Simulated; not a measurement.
# HS4Mo2, r2SCAN +U: a self-consistent calculation at fixed positions

Program: an electronic-structure code (development build), plane waves with its own PAW datasets. The cell is a known structure type with other elements put in, at an estimated volume. It was generated, and needn't be a real material.

## Input

Lengths are in Å, energies in eV and positions fractional. Keys for the starting density, mixing and convergence are left out.

```yaml
crystal:
  lattice:
    - [0.0, 3.26234, 0.0]
    - [3.678152, -1.63117, 5.139027]
    - [2.838067, 0.0, -5.139027]
  atoms:
    - { symbol: H, position: [0.0, 0.0, 0.0] }
    - { symbol: S, position: [0.3622, 0.7244, 0.0228] }
    - { symbol: S, position: [0.6378, 0.2756, 0.9772] }
    - { symbol: S, position: [0.1045, 0.209, 0.4411] }
    - { symbol: S, position: [0.8955, 0.791, 0.5589] }
    - { symbol: Mo, position: [0.2569, 0.5138, 0.3095] }
    - { symbol: Mo, position: [0.7431, 0.4862, 0.6905] }
kpoints:
  mp_grid: { grid: [6, 3, 4], shift: [0.0, 0.5, 0.0] }
magnetization:
  spin_polarized: true
scf:
  occupations: { method: cold, width: 0.1081 }
hamiltonian:
  pseudopotentials: { kind: paw }
  xc: r2scan
  hubbard:
    projectors: all-electron-ortho-atomic
    sites: [{ species: Mo, l: d, u_eff: 2.35 }]
    double_counting: amf
basis:
  ecutwfc: 500
```

## Result

- Free energy: -13576.9129 eV per cell, -1939.5590 eV per atom (its zero depends on the PAW datasets)
- Energy extrapolated to zero smearing: -13576.9130 eV per cell
- Valence electrons: 53
- k-points at the start of the run: 38
- Spin: collinear
- Total spin moment of the cell: about 0.7 μB

Electrons near each atom are the smooth valence density's integral over a sphere (radii in Å: H 0.66, S 1.32, Mo 1.40). The spheres may overlap, only waves up to 11 Å⁻¹ are summed, and the values aren't ionic charges. The spin moments are the program's own, from other spheres that don't overlap.

| Atom | Electrons | Spin moment, μB |
|---|---|---|
| H 1 | 0.43 | 0.40 |
| S 2 | 5.39 | -0.01 |
| S 3 | 5.39 | -0.01 |
| S 4 | 5.54 | 0.01 |
| S 5 | 5.54 | 0.01 |
| Mo 6 | 12.86 | 0.08 |
| Mo 7 | 12.86 | 0.08 |

Long-wave Fourier components of the smooth valence density, as its integral over the cell times exp(-iG·r), in electrons:

| h k l | d, Å | Re | Im |
|---|---|---|---|
| 0 1 0 | 5.704 | -21.3 | 0.00 |
| 0 0 1 | 5.299 | -6.86 | 0.00 |
| 0 1 -1 | 5.139 | 5.46 | 0.00 |
| 0 1 1 | 3.247 | 4.51 | 0.00 |
| 0 2 -1 | 3.138 | -2.12 | 0.00 |
| 1 0 0 | 3.137 | 0.65 | 0.00 |
| 1 -1 0 | 3.137 | 0.65 | 0.00 |
| 0 1 -2 | 2.933 | 7.80 | 0.00 |
| 0 2 0 | 2.852 | 6.16 | 0.00 |
| 1 0 -1 | 2.851 | 9.29 | 0.00 |
| 1 -1 1 | 2.851 | 9.29 | 0.00 |
| 0 0 2 | 2.649 | -2.15 | 0.00 |
| 0 2 -2 | 2.570 | -16.9 | 0.00 |
| 1 0 1 | 2.569 | -17.8 | 0.00 |

This state isn't known to be the ground state.
